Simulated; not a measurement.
# Sn2Li5, a composed functional: a self-consistent calculation at fixed positions

Program: an electronic-structure code (development build), plane waves with its own PAW datasets. The cell is strained, with displaced atoms. It was generated, and needn't be a real material.

## Input

Lengths are in Å, energies in eV and positions fractional. Keys for the starting density, mixing and convergence are left out.

```yaml
crystal:
  lattice:
    - [2.469428, 4.129162, 0.03348]
    - [-2.231109, 3.991569, -0.018885]
    - [-0.006417, -2.69516, 6.240443]
  atoms:
    - { symbol: Sn, position: [0.024398, 0.073865, 0.214666] }
    - { symbol: Sn, position: [0.931449, 0.907958, 0.783489] }
    - { symbol: Li, position: [0.524381, 0.499467, 0.492465] }
    - { symbol: Li, position: [0.235405, 0.197176, 0.67925] }
    - { symbol: Li, position: [0.783237, 0.821593, 0.361341] }
    - { symbol: Li, position: [0.342732, 0.383352, 0.048173] }
    - { symbol: Li, position: [0.659091, 0.660688, 0.937552] }
kpoints:
  mp_grid: { grid: [5, 5, 3], shift: [0.0, 0.0, 0.5] }
magnetization:
  spin_polarized: false
scf:
  occupations: { method: gaussian, width: 0.1249 }
  lower_state_search: "off"
hamiltonian:
  pseudopotentials: { kind: paw }
  xc: { exchange: pbe, correlation: pbe }
basis:
  ecutwfc: 420
```

## Result

- Free energy: -13074.0237 eV per cell, -1867.7177 eV per atom (its zero depends on the PAW datasets)
- Energy extrapolated to zero smearing: -13074.0173 eV per cell
- Valence electrons: 43
- k-points at the start of the run: 38
- Spin: not polarised

Electrons near each atom are the smooth valence density's integral over a sphere (radii in Å: Sn 1.40, Li 1.40). The spheres may overlap, only waves up to 11 Å⁻¹ are summed, and the values aren't ionic charges.

| Atom | Electrons |
|---|---|
| Sn 1 | 12.38 |
| Sn 2 | 12.41 |
| Li 3 | 2.59 |
| Li 4 | 2.81 |
| Li 5 | 2.85 |
| Li 6 | 2.77 |
| Li 7 | 2.76 |

Long-wave Fourier components of the smooth valence density, as its integral over the cell times exp(-iG·r), in electrons:

| h k l | d, Å | Re | Im |
|---|---|---|---|
| 0 0 1 | 6.244 | 4.69 | 0.48 |
| 1 0 0 | 4.089 | 15.5 | 3.04 |
| 1 1 -1 | 3.961 | 12.4 | 4.17 |
| 0 1 0 | 3.863 | 13.9 | 1.28 |
| 1 0 -1 | 3.779 | 6.66 | 0.61 |
| 1 1 0 | 3.725 | 10.3 | 2.88 |
| 0 1 -1 | 3.673 | 9.39 | 0.55 |
| 1 0 1 | 3.148 | 0.35 | -1.03 |
| 0 0 2 | 3.122 | -12.3 | 0.66 |
| 1 1 -2 | 3.062 | -3.45 | -0.29 |
| 0 1 1 | 2.999 | -4.21 | -0.29 |
| 1 0 -2 | 2.757 | -9.56 | -0.47 |
| 1 1 1 | 2.756 | -6.74 | -2.31 |
| 0 1 -2 | 2.747 | -8.06 | 0.25 |

This state isn't known to be the ground state.
